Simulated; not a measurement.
# Cs4Cl4, PBEsol: a self-consistent calculation at fixed positions

Program: an electronic-structure code (development build), plane waves with its own PAW datasets. The cell is a known structure type with other elements put in, then strained and with its atoms displaced. It was generated, and needn't be a real material.

## Input

Lengths are in Å, energies in eV and positions fractional. Keys for the starting density, mixing and convergence are left out.

```yaml
crystal:
  lattice:
    - [8.303226, 0.117388, -0.149546]
    - [0.068167, 4.720206, 0.043408]
    - [-0.154182, 0.077068, 8.682855]
  atoms:
    - { symbol: Cs, position: [0.096977, 0.832291, 0.957976] }
    - { symbol: Cs, position: [0.6209, 0.208445, 0.028384] }
    - { symbol: Cs, position: [0.942674, 0.288589, 0.473193] }
    - { symbol: Cs, position: [0.426643, 0.729961, 0.483398] }
    - { symbol: Cl, position: [0.269318, 0.21963, 0.731016] }
    - { symbol: Cl, position: [0.765608, 0.756385, 0.707141] }
    - { symbol: Cl, position: [0.768524, 0.814318, 0.22587] }
    - { symbol: Cl, position: [0.22087, 0.244334, 0.236024] }
kpoints:
  mp_grid: { grid: [2, 4, 2], shift: [0.5, 0.5, 0.5] }
magnetization:
  spin_polarized: false
scf:
  occupations: { method: fermi_dirac, width: 0.0232 }
  lower_state_search: "off"
hamiltonian:
  pseudopotentials: { kind: paw }
  xc: pbesol
basis:
  ecutwfc: 420
```

## Result

- Free energy: -26601.2300 eV per cell, -3325.1538 eV per atom (its zero depends on the PAW datasets)
- Energy extrapolated to zero smearing: -26601.2300 eV per cell
- Valence electrons: 64
- k-points at the start of the run: 8
- Spin: not polarised

Electrons near each atom are the smooth valence density's integral over a sphere (radii in Å: Cs 1.40, Cl 1.28). The spheres may overlap, only waves up to 11 Å⁻¹ are summed, and the values aren't ionic charges.

| Atom | Electrons |
|---|---|
| Cs 1 | 6.69 |
| Cs 2 | 6.72 |
| Cs 3 | 6.70 |
| Cs 4 | 6.68 |
| Cl 5 | 6.19 |
| Cl 6 | 6.18 |
| Cl 7 | 6.24 |
| Cl 8 | 6.19 |

Long-wave Fourier components of the smooth valence density, as its integral over the cell times exp(-iG·r), in electrons:

| h k l | d, Å | Re | Im |
|---|---|---|---|
| 0 0 1 | 8.678 | -1.23 | -1.56 |
| 1 0 0 | 8.297 | 2.87 | 0.26 |
| 1 0 -1 | 6.108 | -1.58 | 1.09 |
| 1 0 1 | 5.891 | 2.36 | 0.70 |
| 0 1 0 | 4.718 | 5.75 | -0.78 |
| 0 0 2 | 4.339 | -0.75 | -2.86 |
| 0 1 1 | 4.178 | 2.89 | -1.51 |
| 1 1 0 | 4.154 | -9.42 | -0.75 |
| 2 0 0 | 4.148 | -11.0 | -0.80 |
| 0 1 -1 | 4.113 | 7.99 | -0.82 |
| 1 -1 0 | 4.051 | 10.7 | 1.48 |
| 1 0 -2 | 3.903 | -5.31 | -2.29 |
| 2 0 -1 | 3.796 | -2.08 | -14.6 |
| 1 0 2 | 3.789 | 3.07 | 3.87 |

This state isn't known to be the ground state.
